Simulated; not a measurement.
# Ge5S20Sr5Li10, r2SCAN: a self-consistent calculation at fixed positions

Program: an electronic-structure code (development build), plane waves with its own PAW datasets. The cell is a slab in vacuum. It was generated, and needn't be a real material.

## Input

Lengths are in Å, energies in eV and positions fractional. Keys for the starting density, mixing and convergence are left out.

```yaml
crystal:
  lattice:
    - [6.192936, 0.0, 0.0]
    - [-2.56783, -5.603784, 0.0]
    - [0.0, 0.0, 35.284453]
  atoms:
    - { symbol: Ge, position: [0.648403, 0.323071, 0.062183] }
    - { symbol: Ge, position: [0.130909, 0.888527, 0.207141] }
    - { symbol: Ge, position: [0.52751, 0.496577, 0.345984] }
    - { symbol: Ge, position: [0.867045, 0.04355, 0.501283] }
    - { symbol: Ge, position: [0.312567, 0.584428, 0.647613] }
    - { symbol: S, position: [0.915882, 0.490242, 0.010575] }
    - { symbol: S, position: [0.298867, 0.095047, 0.141009] }
    - { symbol: S, position: [0.698714, 0.687045, 0.296998] }
    - { symbol: S, position: [0.148455, 0.22896, 0.442528] }
    - { symbol: S, position: [0.504719, 0.756952, 0.595732] }
    - { symbol: S, position: [0.304261, 0.270752, 0.058195] }
    - { symbol: S, position: [0.742916, 0.897628, 0.195431] }
    - { symbol: S, position: [0.140093, 0.501684, 0.342511] }
    - { symbol: S, position: [0.546847, 0.973153, 0.494329] }
    - { symbol: S, position: [0.967015, 0.580397, 0.645838] }
    - { symbol: S, position: [0.721638, 0.939704, 0.064624] }
    - { symbol: S, position: [0.075306, 0.521818, 0.213644] }
    - { symbol: S, position: [0.463266, 0.093307, 0.362383] }
    - { symbol: S, position: [0.938744, 0.695028, 0.503533] }
    - { symbol: S, position: [0.315706, 0.278048, 0.646137] }
    - { symbol: S, position: [0.883566, 0.497911, 0.118745] }
    - { symbol: S, position: [0.237642, 0.10549, 0.25466] }
    - { symbol: S, position: [0.67285, 0.643768, 0.403072] }
    - { symbol: S, position: [0.056825, 0.263449, 0.543969] }
    - { symbol: S, position: [0.506532, 0.873666, 0.695335] }
    - { symbol: Sr, position: [0.402689, 0.594471, 0.139765] }
    - { symbol: Sr, position: [0.774602, 0.148154, 0.275803] }
    - { symbol: Sr, position: [0.220107, 0.740169, 0.423792] }
    - { symbol: Sr, position: [0.611829, 0.331682, 0.569152] }
    - { symbol: Sr, position: [0.040258, 0.884001, 0.709544] }
    - { symbol: Li, position: [0.015069, 0.930825, 0.107317] }
    - { symbol: Li, position: [0.420346, 0.541166, 0.247624] }
    - { symbol: Li, position: [0.89428, 0.134436, 0.380919] }
    - { symbol: Li, position: [0.279787, 0.729202, 0.528997] }
    - { symbol: Li, position: [0.654711, 0.256176, 0.674198] }
    - { symbol: Li, position: [0.282633, 0.623039, 0.026177] }
    - { symbol: Li, position: [0.769097, 0.280378, 0.168845] }
    - { symbol: Li, position: [0.07933, 0.825133, 0.309634] }
    - { symbol: Li, position: [0.586337, 0.401074, 0.448606] }
    - { symbol: Li, position: [0.952698, 0.006441, 0.609213] }
kpoints:
  mp_grid: { grid: [3, 3, 1], shift: [0.0, 0.0, 0.0] }
magnetization:
  spin_polarized: false
scf:
  occupations: { method: gaussian, width: 0.1582 }
  lower_state_search: "off"
hamiltonian:
  pseudopotentials: { kind: paw }
  xc: r2scan
basis:
  ecutwfc: 500
```

## Result

- Free energy: -59499.1082 eV per cell, -1487.4777 eV per atom (its zero depends on the PAW datasets)
- Energy extrapolated to zero smearing: -59499.0350 eV per cell
- Valence electrons: 270
- k-points at the start of the run: 5
- Spin: not polarised

Electrons near each atom are the smooth valence density's integral over a sphere (radii in Å: Ge 1.40, S 1.32, Sr 1.40, Li 1.40). The spheres may overlap, only waves up to 11 Å⁻¹ are summed, and the values aren't ionic charges.

| Atom | Electrons |
|---|---|
| Ge 1 | 13.09 |
| Ge 2 | 13.23 |
| Ge 3 | 13.17 |
| Ge 4 | 13.81 |
| Ge 5 | 13.88 |
| S 6 | 5.19 |
| S 7 | 5.27 |
| S 8 | 5.56 |
| S 9 | 5.25 |
| S 10 | 5.41 |
| S 11 | 5.46 |
| S 12 | 5.32 |
| S 13 | 5.31 |
| S 14 | 5.84 |
| S 15 | 5.51 |
| S 16 | 5.13 |
| S 17 | 5.46 |
| S 18 | 5.26 |
| S 19 | 5.34 |
| S 20 | 5.79 |
| S 21 | 5.36 |
| S 22 | 5.55 |
| S 23 | 5.43 |
| S 24 | 5.55 |
| S 25 | 5.34 |
| Sr 26 | 7.98 |
| Sr 27 | 7.96 |
| Sr 28 | 7.95 |
| Sr 29 | 7.92 |
| Sr 30 | 7.96 |
| Li 31 | 3.24 |
| Li 32 | 2.79 |
| Li 33 | 2.53 |
| Li 34 | 3.13 |
| Li 35 | 2.95 |
| Li 36 | 2.76 |
| Li 37 | 2.98 |
| Li 38 | 2.88 |
| Li 39 | 2.86 |
| Li 40 | 2.49 |

Long-wave Fourier components of the smooth valence density, as its integral over the cell times exp(-iG·r), in electrons:

| h k l | d, Å | Re | Im |
|---|---|---|---|
| 0 0 1 | 35.285 | -57.9 | -67.6 |
| 0 0 2 | 17.642 | 4.06 | -60.1 |
| 0 0 3 | 11.761 | 18.3 | -10.9 |
| 0 0 4 | 8.821 | -9.06 | 0.14 |
| 0 0 5 | 7.057 | -15.1 | -23.1 |
| 0 0 6 | 5.881 | 23.2 | -23.4 |
| 1 0 0 | 5.630 | -3.58 | -2.26 |
| 0 1 0 | 5.604 | -9.64 | 5.24 |
| 1 0 1 | 5.560 | 6.80 | 5.31 |
| 1 0 -1 | 5.560 | -5.32 | 4.75 |
| 0 1 1 | 5.534 | -9.73 | -11.0 |
| 0 1 -1 | 5.534 | -1.12 | -11.0 |
| 1 0 2 | 5.364 | -9.72 | 19.5 |
| 1 0 -2 | 5.364 | 7.06 | 24.6 |

This state isn't known to be the ground state.
